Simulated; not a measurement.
# K4Pb2Cd2, PBE: a self-consistent calculation at fixed positions

Program: an electronic-structure code (development build), plane waves with its own PAW datasets. The cell is strained, with displaced atoms. It was generated, and needn't be a real material.

## Input

Lengths are in Å, energies in eV and positions fractional. Keys for the starting density, mixing and convergence are left out.

```yaml
crystal:
  lattice:
    - [-6.424137, 0.000984, 0.002397]
    - [-0.001378, -4.270409, 5.441564]
    - [-0.002688, 4.27882, 5.448169]
  atoms:
    - { symbol: K, position: [0.752006, 0.311333, 0.022145] }
    - { symbol: K, position: [0.251964, 0.011746, 0.319323] }
    - { symbol: K, position: [0.761115, 0.959881, 0.682934] }
    - { symbol: K, position: [0.242251, 0.685321, 0.961125] }
    - { symbol: Pb, position: [0.756921, 0.768923, 0.225702] }
    - { symbol: Pb, position: [0.262187, 0.223493, 0.763044] }
    - { symbol: Cd, position: [0.01171, 0.487633, 0.478174] }
    - { symbol: Cd, position: [0.51271, 0.477018, 0.491657] }
kpoints:
  mp_grid: { grid: [3, 3, 3], shift: [0.5, 0.5, 0.5] }
magnetization:
  spin_polarized: false
scf:
  occupations: { method: fermi_dirac }
  lower_state_search: "off"
hamiltonian:
  pseudopotentials: { kind: paw }
  xc: pbe
basis:
  ecutwfc: 420
```

## Result

- Free energy: -46474.2387 eV per cell, -5809.2798 eV per atom (its zero depends on the PAW datasets)
- Energy extrapolated to zero smearing: -46474.2283 eV per cell
- Valence electrons: 104
- k-points at the start of the run: 14
- Spin: not polarised

Electrons near each atom are the smooth valence density's integral over a sphere (radii in Å: K 1.40, Pb 1.40, Cd 1.40). The spheres may overlap, only waves up to 11 Å⁻¹ are summed, and the values aren't ionic charges.

| Atom | Electrons |
|---|---|
| K 1 | 7.83 |
| K 2 | 7.83 |
| K 3 | 7.83 |
| K 4 | 7.83 |
| Pb 5 | 12.12 |
| Pb 6 | 12.12 |
| Cd 7 | 18.73 |
| Cd 8 | 18.74 |

Long-wave Fourier components of the smooth valence density, as its integral over the cell times exp(-iG·r), in electrons:

| h k l | d, Å | Re | Im |
|---|---|---|---|
| 0 0 1 | 6.730 | -24.8 | -2.52 |
| 0 1 0 | 6.720 | -23.6 | -2.67 |
| 1 0 0 | 6.424 | 0.51 | 0.13 |
| 0 1 1 | 5.445 | 41.1 | 7.36 |
| 1 0 1 | 4.648 | 11.8 | -1.24 |
| 1 0 -1 | 4.645 | -11.0 | 2.98 |
| 1 1 0 | 4.644 | -10.7 | 2.04 |
| 1 -1 0 | 4.643 | 10.7 | -3.39 |
| 0 1 -1 | 4.275 | 6.59 | 0.54 |
| 1 1 1 | 4.155 | -0.28 | 0.78 |
| 1 -1 -1 | 4.152 | -1.38 | -0.87 |
| 1 -1 1 | 3.559 | -17.5 | 2.97 |
| 1 1 -1 | 3.558 | 17.9 | -1.53 |
| 0 0 2 | 3.365 | 15.0 | 5.46 |

This state isn't known to be the ground state.
